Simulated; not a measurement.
# Rb2ErCl6Na, PBE: a self-consistent calculation at fixed positions

Program: an electronic-structure code (development build), plane waves with its own PAW datasets. The cell is a known structure type with other elements put in, then strained and with its atoms displaced. It was generated, and needn't be a real material.

## Input

Lengths are in Å, energies in eV and positions fractional. Keys for the starting density, mixing and convergence are left out.

```yaml
crystal:
  lattice:
    - [-0.016121, 5.235822, 5.243242]
    - [5.244039, -0.003545, 5.230667]
    - [5.237215, 5.216422, 0.003279]
  atoms:
    - { symbol: Rb, position: [0.250405, 0.260112, 0.231285] }
    - { symbol: Rb, position: [0.742121, 0.725505, 0.768839] }
    - { symbol: Er, position: [0.009477, 0.968932, 0.007091] }
    - { symbol: Cl, position: [0.738319, 0.250604, 0.27113] }
    - { symbol: Cl, position: [0.239193, 0.754874, 0.235481] }
    - { symbol: Cl, position: [0.230558, 0.757549, 0.774031] }
    - { symbol: Cl, position: [0.765449, 0.230265, 0.75928] }
    - { symbol: Cl, position: [0.230291, 0.215479, 0.796456] }
    - { symbol: Cl, position: [0.76931, 0.760242, 0.224151] }
    - { symbol: Na, position: [0.502141, 0.48928, 0.519438] }
kpoints:
  mp_grid: { grid: [3, 3, 3], shift: [0.0, 0.0, 0.0] }
magnetization:
  spin_polarized: false
scf:
  occupations: { method: gaussian, width: 0.1571 }
  lower_state_search: "off"
hamiltonian:
  pseudopotentials: { kind: paw }
  xc: pbe
basis:
  ecutwfc: 420
```

## Result

- Free energy: -26602.5784 eV per cell, -2660.2578 eV per atom (its zero depends on the PAW datasets)
- Energy extrapolated to zero smearing: -26602.3809 eV per cell
- Valence electrons: 91
- k-points at the start of the run: 14
- Spin: not polarised

Electrons near each atom are the smooth valence density's integral over a sphere (radii in Å: Rb 1.40, Er 1.40, Cl 1.28, Na 1.40). The spheres may overlap, only waves up to 11 Å⁻¹ are summed, and the values aren't ionic charges.

| Atom | Electrons |
|---|---|
| Rb 1 | 7.42 |
| Rb 2 | 7.42 |
| Er 3 | 20.32 |
| Cl 4 | 6.22 |
| Cl 5 | 6.30 |
| Cl 6 | 6.34 |
| Cl 7 | 6.26 |
| Cl 8 | 6.28 |
| Cl 9 | 6.32 |
| Na 10 | 8.32 |

Long-wave Fourier components of the smooth valence density, as its integral over the cell times exp(-iG·r), in electrons:

| h k l | d, Å | Re | Im |
|---|---|---|---|
| 1 0 0 | 6.066 | 13.6 | -0.95 |
| 0 1 0 | 6.047 | 12.2 | 3.15 |
| 1 1 1 | 6.041 | 12.9 | 2.28 |
| 0 0 1 | 6.036 | 16.6 | -0.09 |
| 0 1 1 | 5.249 | 24.4 | 4.57 |
| 1 1 0 | 5.235 | 25.0 | 2.37 |
| 1 0 1 | 5.228 | 24.5 | -4.56 |
| 1 -1 0 | 3.712 | 24.4 | -6.23 |
| 1 0 -1 | 3.710 | 25.5 | -2.27 |
| 2 1 1 | 3.705 | 24.9 | 0.70 |
| 1 2 1 | 3.703 | 24.1 | 6.74 |
| 1 1 2 | 3.696 | 24.6 | 1.00 |
| 0 1 -1 | 3.694 | 24.6 | 5.28 |
| 1 -1 -1 | 3.169 | 10.0 | -3.62 |

This state isn't known to be the ground state.
